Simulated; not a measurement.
# BaTiO3, PBE: a self-consistent calculation at fixed positions

Program: an electronic-structure code (development build), plane waves with its own PAW datasets. The cell is disordered. It was generated, and needn't be a real material.

## Input

Lengths are in Å, energies in eV and positions fractional. Keys for the starting density, mixing and convergence are left out.

```yaml
crystal:
  lattice:
    - [3.131591, 0.346519, 1.346169]
    - [-0.530614, 4.350782, -0.528116]
    - [-0.888179, -0.434704, 4.354072]
  atoms:
    - { symbol: Ba, position: [0.879256, 0.592358, 0.527582] }
    - { symbol: Ti, position: [0.234462, 0.159706, 0.828089] }
    - { symbol: O, position: [0.500086, 0.754444, 0.145821] }
    - { symbol: O, position: [0.669701, 0.29422, 0.083819] }
    - { symbol: O, position: [0.946909, 0.043734, 0.269871] }
kpoints:
  mp_grid: { grid: [5, 4, 4], shift: [0.5, 0.0, 0.5] }
magnetization:
  spin_polarized: true
  magnetic_field: -169.99
scf:
  occupations: { method: fermi_dirac, width: 0.0415 }
hamiltonian:
  pseudopotentials: { kind: paw }
  xc: pbe
basis:
  ecutwfc: 420
```

## Result

- Free energy: -10146.2469 eV per cell, -2029.2494 eV per atom (its zero depends on the PAW datasets)
- Energy extrapolated to zero smearing: -10146.2383 eV per cell
- Valence electrons: 40
- k-points at the start of the run: 40
- Spin: collinear
- Total spin moment of the cell: about -1.8 μB

Electrons near each atom are the smooth valence density's integral over a sphere (radii in Å: Ba 1.40, Ti 1.40, O 0.95). The spheres may overlap, only waves up to 11 Å⁻¹ are summed, and the values aren't ionic charges. The spin moments are the program's own, from other spheres that don't overlap.

| Atom | Electrons | Spin moment, μB |
|---|---|---|
| Ba 1 | 7.66 | -0.04 |
| Ti 2 | 10.97 | -0.84 |
| O 3 | 5.44 | -0.18 |
| O 4 | 5.60 | -0.01 |
| O 5 | 5.53 | -0.04 |

Long-wave Fourier components of the smooth valence density, as its integral over the cell times exp(-iG·r), in electrons:

| h k l | d, Å | Re | Im |
|---|---|---|---|
| 0 1 0 | 4.334 | 3.76 | -5.65 |
| 0 0 1 | 4.310 | 5.76 | -3.07 |
| 0 1 -1 | 3.378 | -1.86 | -5.43 |
| 1 0 0 | 3.362 | 1.29 | 0.68 |
| 1 0 1 | 2.925 | 2.06 | -1.03 |
| 0 1 1 | 2.812 | 7.81 | -5.96 |
| 1 -1 0 | 2.685 | 5.69 | -2.13 |
| 1 1 0 | 2.629 | 0.14 | -7.45 |
| 1 -1 1 | 2.602 | 7.39 | 3.94 |
| 1 0 -1 | 2.442 | -13.5 | -2.79 |
| 1 1 1 | 2.279 | 2.89 | -12.2 |
| 1 1 -1 | 2.211 | 0.75 | 6.29 |
| 0 2 0 | 2.167 | -5.14 | -5.90 |
| 0 0 2 | 2.155 | -4.03 | -1.07 |

This state isn't known to be the ground state.
